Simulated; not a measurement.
# Co2As2Se2, PBE: a self-consistent calculation at fixed positions

Program: an electronic-structure code (development build), plane waves with its own PAW datasets. The cell is a known structure type with other elements put in, then strained and with its atoms displaced. It was generated, and needn't be a real material.

## Input

Lengths are in Å, energies in eV and positions fractional. Keys for the starting density, mixing and convergence are left out.

```yaml
crystal:
  lattice:
    - [4.890375, -0.048114, -0.067532]
    - [-0.057828, 5.853643, -0.084361]
    - [-0.061917, -0.051243, 3.745439]
  atoms:
    - { symbol: Co, position: [0.24784, 0.98806, 0.206519] }
    - { symbol: Co, position: [0.774409, 0.513394, 0.760151] }
    - { symbol: As, position: [0.032174, 0.39282, 0.222533] }
    - { symbol: As, position: [0.950688, 0.853121, 0.743118] }
    - { symbol: Se, position: [0.452657, 0.608642, 0.252792] }
    - { symbol: Se, position: [0.564311, 0.141036, 0.781393] }
kpoints:
  mp_grid: { grid: [4, 3, 5], shift: [0.5, 0.0, 0.0] }
magnetization:
  spin_polarized: false
scf:
  occupations: { method: fermi_dirac }
  lower_state_search: "off"
hamiltonian:
  pseudopotentials: { kind: paw }
  xc: pbe
basis:
  ecutwfc: 420
```

## Result

- Free energy: -30903.8983 eV per cell, -5150.6497 eV per atom (its zero depends on the PAW datasets)
- Energy extrapolated to zero smearing: -30903.8644 eV per cell
- Valence electrons: 96
- k-points at the start of the run: 30
- Spin: not polarised

Electrons near each atom are the smooth valence density's integral over a sphere (radii in Å: Co 1.39, As 1.40, Se 1.40). The spheres may overlap, only waves up to 11 Å⁻¹ are summed, and the values aren't ionic charges.

| Atom | Electrons |
|---|---|
| Co 1 | 16.65 |
| Co 2 | 17.20 |
| As 3 | 14.12 |
| As 4 | 14.17 |
| Se 5 | 15.11 |
| Se 6 | 15.02 |

Long-wave Fourier components of the smooth valence density, as its integral over the cell times exp(-iG·r), in electrons:

| h k l | d, Å | Re | Im |
|---|---|---|---|
| 0 1 0 | 5.851 | -4.35 | 2.73 |
| 1 0 0 | 4.888 | 1.47 | 2.49 |
| 1 -1 0 | 3.789 | -3.85 | -21.1 |
| 0 0 1 | 3.743 | 8.29 | 0.46 |
| 1 1 0 | 3.714 | -0.46 | -14.6 |
| 0 1 -1 | 3.195 | 1.74 | -7.50 |
| 0 1 1 | 3.113 | 3.34 | 1.52 |
| 1 0 -1 | 3.017 | 36.7 | -4.45 |
| 1 0 1 | 2.929 | -36.7 | 0.03 |
| 0 2 0 | 2.925 | 24.1 | -2.10 |
| 1 1 -1 | 2.693 | 23.8 | 1.62 |
| 1 -1 -1 | 2.670 | -29.0 | -2.51 |
| 1 -1 1 | 2.656 | 22.0 | -4.64 |
| 1 1 1 | 2.583 | -27.2 | -7.65 |

This state isn't known to be the ground state.
